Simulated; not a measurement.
# Ba3Bi3Na3, PBEsol: a self-consistent calculation at fixed positions

Program: an electronic-structure code (development build), plane waves with its own PAW datasets. The cell matches entry 1535327 of the Crystallography Open Database, at 1.019 times its volume per atom.

## Input

Lengths are in Å, energies in eV and positions fractional. Keys for the starting density, mixing and convergence are left out.

```yaml
crystal:
  lattice:
    - [4.321958, 7.485847, 0.0]
    - [-4.321958, 7.485847, 0.0]
    - [0.0, 0.0, 5.122358]
  atoms:
    - { symbol: Ba, position: [0.4195, 0.5805, 0.0] }
    - { symbol: Ba, position: [0.5805, 0.0, 0.0] }
    - { symbol: Ba, position: [0.0, 0.4195, 0.0] }
    - { symbol: Bi, position: [0.0, 0.0, 0.0] }
    - { symbol: Na, position: [0.241, 0.0, 0.5] }
    - { symbol: Na, position: [0.0, 0.759, 0.5] }
    - { symbol: Na, position: [0.759, 0.241, 0.5] }
    - { symbol: Bi, position: [0.6667, 0.6666, 0.5] }
    - { symbol: Bi, position: [0.3333, 0.3334, 0.5] }
kpoints:
  mp_grid: { grid: [3, 3, 4], shift: [0.0, 0.0, 0.5] }
magnetization:
  spin_polarized: false
scf:
  occupations: { method: fermi_dirac }
  lower_state_search: "off"
hamiltonian:
  pseudopotentials: { kind: paw }
  xc: pbesol
basis:
  ecutwfc: 420
```

## Result

- Free energy: -58748.6556 eV per cell, -6527.6284 eV per atom (its zero depends on the PAW datasets)
- Energy extrapolated to zero smearing: -58748.6544 eV per cell
- Valence electrons: 102
- k-points at the start of the run: 8
- Spin: not polarised

Electrons near each atom are the smooth valence density's integral over a sphere (radii in Å: Ba 1.40, Bi 1.40, Na 1.40). The spheres may overlap, only waves up to 11 Å⁻¹ are summed, and the values aren't ionic charges.

| Atom | Electrons |
|---|---|
| Ba 1 | 7.35 |
| Ba 2 | 7.35 |
| Ba 3 | 7.35 |
| Bi 4 | 12.94 |
| Na 5 | 8.27 |
| Na 6 | 8.27 |
| Na 7 | 8.27 |
| Bi 8 | 12.96 |
| Bi 9 | 12.96 |

Long-wave Fourier components of the smooth valence density, as its integral over the cell times exp(-iG·r), in electrons:

| h k l | d, Å | Re | Im |
|---|---|---|---|
| 0 1 0 | 7.486 | 3.22 | 0.00 |
| 1 0 0 | 7.486 | 3.24 | 0.00 |
| 1 1 0 | 7.486 | 3.24 | 0.00 |
| 0 0 1 | 5.122 | -16.0 | 0.00 |
| 1 2 0 | 4.322 | 19.3 | -3.93 |
| 1 -1 0 | 4.322 | 19.3 | -3.93 |
| 2 1 0 | 4.322 | 19.3 | 3.93 |
| 0 1 1 | 4.227 | 9.04 | 0.00 |
| 0 1 -1 | 4.227 | 9.04 | 0.00 |
| 1 0 1 | 4.227 | 9.03 | 0.00 |
| 1 0 -1 | 4.227 | 9.03 | 0.00 |
| 1 1 1 | 4.227 | 9.03 | 0.00 |
| 1 1 -1 | 4.227 | 9.03 | 0.00 |
| 0 2 0 | 3.743 | 2.74 | 0.00 |

This state isn't known to be the ground state.
